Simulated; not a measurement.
# W4HgSb2, r2SCAN0: a self-consistent calculation at fixed positions

Program: an electronic-structure code (development build), plane waves with its own PAW datasets. The cell is a known structure type with other elements put in, then strained and with its atoms displaced. It was generated, and needn't be a real material.

## Input

Lengths are in Å, energies in eV and positions fractional. Keys for the starting density, mixing and convergence are left out.

```yaml
crystal:
  lattice:
    - [5.163051, 0.022268, -0.048389]
    - [-2.562241, 4.381869, 0.069008]
    - [-0.094815, -2.841019, 8.494152]
  atoms:
    - { symbol: W, position: [0.280062, 0.451361, 0.635215] }
    - { symbol: W, position: [0.816644, 0.626335, 0.378427] }
    - { symbol: Hg, position: [0.998792, 0.024398, 0.010098] }
    - { symbol: Sb, position: [0.094644, 0.235615, 0.282465] }
    - { symbol: Sb, position: [0.026915, 0.812553, 0.719941] }
    - { symbol: W, position: [0.434889, 0.776089, 0.203142] }
    - { symbol: W, position: [0.593285, 0.194493, 0.790086] }
kpoints:
  mp_grid: { grid: [3, 3, 1], shift: [0, 0, 0] }
magnetization:
  spin_polarized: false
scf:
  occupations: { method: gaussian, width: 0.0541 }
hamiltonian:
  pseudopotentials: { kind: paw }
  xc: r2scan0
basis:
  ecutwfc: 500
```

## Result

The hybrid ran on the mesh above. Its free energy and density were then corrected to a 4×4×2 mesh, by adding the change that an r2SCAN run showed between the two meshes.

- Free energy: -68376.3113 eV per cell, -9768.0445 eV per atom (its zero depends on the PAW datasets)
- Valence electrons: 106
- k-points at the start of the run: 5
- Spin: not polarised

Electrons near each atom are the smooth valence density's integral over a sphere (radii in Å: W 1.40, Hg 1.40, Sb 1.40). The spheres may overlap, only waves up to 11 Å⁻¹ are summed, and the values aren't ionic charges.

| Atom | Electrons |
|---|---|
| W 1 | 11.91 |
| W 2 | 11.86 |
| Hg 3 | 18.84 |
| Sb 4 | 13.37 |
| Sb 5 | 13.36 |
| W 6 | 11.93 |
| W 7 | 12.02 |

Long-wave Fourier components of the smooth valence density, as its integral over the cell times exp(-iG·r), in electrons:

| h k l | d, Å | Re | Im |
|---|---|---|---|
| 0 0 1 | 8.521 | 2.48 | -0.23 |
| 1 0 0 | 4.397 | 20.7 | -7.31 |
| 1 -1 0 | 4.388 | 20.2 | 2.26 |
| 0 1 -1 | 4.314 | 22.7 | -6.49 |
| 0 0 2 | 4.261 | -22.9 | -2.33 |
| 1 0 -1 | 4.226 | 4.98 | 4.59 |
| 0 1 0 | 4.180 | 9.29 | 1.36 |
| 1 -1 1 | 4.154 | 24.2 | -2.45 |
| 1 -1 -1 | 3.689 | -14.2 | 10.7 |
| 1 0 1 | 3.652 | 5.43 | -0.82 |
| 0 1 -2 | 3.586 | -0.30 | -1.04 |
| 1 0 -2 | 3.375 | 27.5 | 3.17 |
| 0 1 1 | 3.366 | 25.3 | -2.38 |
| 1 -1 2 | 3.306 | 28.7 | -0.20 |

This state isn't known to be the ground state.
